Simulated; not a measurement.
# F6CuSn, r2SCAN: a self-consistent calculation at fixed positions

Program: an electronic-structure code (development build), plane waves with its own PAW datasets. The cell matches entry 1537437 of the Crystallography Open Database, at 1.044 times its volume per atom.

## Input

Lengths are in Å, energies in eV and positions fractional. Keys for the starting density, mixing and convergence are left out.

```yaml
crystal:
  lattice:
    - [2.60195138, 1.50223384, 4.67303368]
    - [-2.60195138, 1.50223384, 4.67303368]
    - [0.0, -3.00447783, 4.67303368]
  atoms:
    - { symbol: F, position: [0.421, 0.809, 0.019] }
    - { symbol: F, position: [0.019, 0.421, 0.809] }
    - { symbol: F, position: [0.809, 0.019, 0.421] }
    - { symbol: F, position: [0.579, 0.191, 0.981] }
    - { symbol: F, position: [0.981, 0.579, 0.191] }
    - { symbol: F, position: [0.191, 0.981, 0.579] }
    - { symbol: Cu, position: [0.5, 0.5, 0.5] }
    - { symbol: Sn, position: [0.0, 0.0, 0.0] }
kpoints:
  mp_grid: { grid: [4, 4, 4], shift: [0.0, 0.0, 0.0] }
magnetization:
  spin_polarized: true
scf:
  occupations: { method: fermi_dirac }
hamiltonian:
  pseudopotentials: { kind: paw }
  xc: r2scan
total_charge: 2
basis:
  ecutwfc: 500
```

## Result

- Free energy: -17530.4696 eV per cell, -2191.3087 eV per atom (its zero depends on the PAW datasets)
- Energy extrapolated to zero smearing: -17530.3714 eV per cell
- Valence electrons: 73
- k-points at the start of the run: 14
- Spin: collinear
- Total spin moment of the cell: about 3.0 μB

Electrons near each atom are the smooth valence density's integral over a sphere (radii in Å: F 0.96, Cu 1.40, Sn 1.40). The spheres may overlap, only waves up to 11 Å⁻¹ are summed, and the values aren't ionic charges. The spin moments are the program's own, from other spheres that don't overlap.

| Atom | Electrons | Spin moment, μB |
|---|---|---|
| F 1 | 6.55 | 0.33 |
| F 2 | 6.55 | 0.33 |
| F 3 | 6.55 | 0.33 |
| F 4 | 6.55 | 0.33 |
| F 5 | 6.55 | 0.33 |
| F 6 | 6.55 | 0.33 |
| Cu 7 | 17.16 | 1.03 |
| Sn 8 | 12.56 | -0.01 |

Long-wave Fourier components of the smooth valence density, as its integral over the cell times exp(-iG·r), in electrons:

| h k l | d, Å | Re | Im |
|---|---|---|---|
| 1 1 1 | 4.673 | -5.65 | 0.00 |
| 0 0 1 | 4.290 | -0.04 | 0.00 |
| 0 1 0 | 4.290 | -0.04 | 0.00 |
| 1 0 0 | 4.290 | -0.04 | 0.00 |
| 1 1 0 | 3.791 | 20.6 | 0.00 |
| 0 1 1 | 3.791 | 20.6 | 0.00 |
| 1 0 1 | 3.791 | 20.6 | 0.00 |
| 1 2 1 | 2.767 | 24.7 | 0.00 |
| 1 1 2 | 2.767 | 24.7 | 0.00 |
| 2 1 1 | 2.767 | 24.7 | 0.00 |
| 0 1 -1 | 2.602 | 7.32 | 0.00 |
| 1 0 -1 | 2.602 | 7.32 | 0.00 |
| 1 -1 0 | 2.602 | 7.32 | 0.00 |
| 1 2 2 | 2.381 | -10.6 | 0.00 |

This state isn't known to be the ground state.
